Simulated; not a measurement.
# Ba2O6H2, a composed functional: a self-consistent calculation at fixed positions

Program: an electronic-structure code (development build), plane waves with its own PAW datasets. The cell is a known structure type with other elements put in, at an estimated volume. It was generated, and needn't be a real material.

## Input

Lengths are in Å, energies in eV and positions fractional. Keys for the starting density, mixing and convergence are left out.

```yaml
crystal:
  lattice:
    - [5.588434, 0.0, 0.0]
    - [-2.794217, 4.839727, 0.0]
    - [0.0, 0.0, 4.716897]
  atoms:
    - { symbol: Ba, position: [0.3333, 0.6667, 0.75] }
    - { symbol: Ba, position: [0.6666, 0.3333, 0.25] }
    - { symbol: O, position: [0.158, 0.316, 0.25] }
    - { symbol: O, position: [0.842, 0.158, 0.75] }
    - { symbol: O, position: [0.684, 0.842, 0.25] }
    - { symbol: O, position: [0.842, 0.684, 0.75] }
    - { symbol: O, position: [0.158, 0.842, 0.25] }
    - { symbol: O, position: [0.316, 0.158, 0.75] }
    - { symbol: H, position: [0.0, 0.0, 0.0] }
    - { symbol: H, position: [0.0, 0.0, 0.5] }
kpoints:
  mp_grid: { grid: [4, 4, 4], shift: [0.0, 0.0, 0.5] }
magnetization:
  spin_polarized: false
scf:
  occupations: { method: gaussian, width: 0.1678 }
  lower_state_search: "off"
hamiltonian:
  pseudopotentials: { kind: paw }
  xc:
    exchange: { pbe: { weight: 1.0, kappa: 1.256, mu: 0.237 } }
    correlation: pbe
basis:
  ecutwfc: 420
```

## Result

- Free energy: -15389.5554 eV per cell, -1538.9555 eV per atom (its zero depends on the PAW datasets)
- Energy extrapolated to zero smearing: -15389.4320 eV per cell
- Valence electrons: 58
- k-points at the start of the run: 14
- Spin: not polarised

Electrons near each atom are the smooth valence density's integral over a sphere (radii in Å: Ba 1.40, O 0.95, H 0.66). The spheres may overlap, only waves up to 11 Å⁻¹ are summed, and the values aren't ionic charges.

| Atom | Electrons |
|---|---|
| Ba 1 | 7.39 |
| Ba 2 | 7.39 |
| O 3 | 5.33 |
| O 4 | 5.33 |
| O 5 | 5.33 |
| O 6 | 5.33 |
| O 7 | 5.33 |
| O 8 | 5.33 |
| H 9 | 0.33 |
| H 10 | 0.33 |

Long-wave Fourier components of the smooth valence density, as its integral over the cell times exp(-iG·r), in electrons:

| h k l | d, Å | Re | Im |
|---|---|---|---|
| 0 1 0 | 4.840 | 2.54 | 0.00 |
| 1 0 0 | 4.840 | 2.53 | 0.00 |
| 1 -1 0 | 4.840 | 2.53 | 0.00 |
| 0 1 1 | 3.378 | -0.15 | 0.00 |
| 0 1 -1 | 3.378 | 0.15 | 0.00 |
| 1 0 1 | 3.378 | 0.15 | 0.00 |
| 1 0 -1 | 3.378 | -0.15 | 0.00 |
| 1 -1 1 | 3.378 | -0.15 | 0.00 |
| 1 -1 -1 | 3.378 | 0.15 | 0.00 |
| 1 1 0 | 2.794 | -1.41 | 0.00 |
| 1 -2 0 | 2.794 | -1.41 | 0.00 |
| 2 -1 0 | 2.794 | -1.41 | 0.00 |
| 0 2 0 | 2.420 | -12.4 | 0.00 |
| 2 0 0 | 2.420 | -12.4 | 0.00 |

This state isn't known to be the ground state.
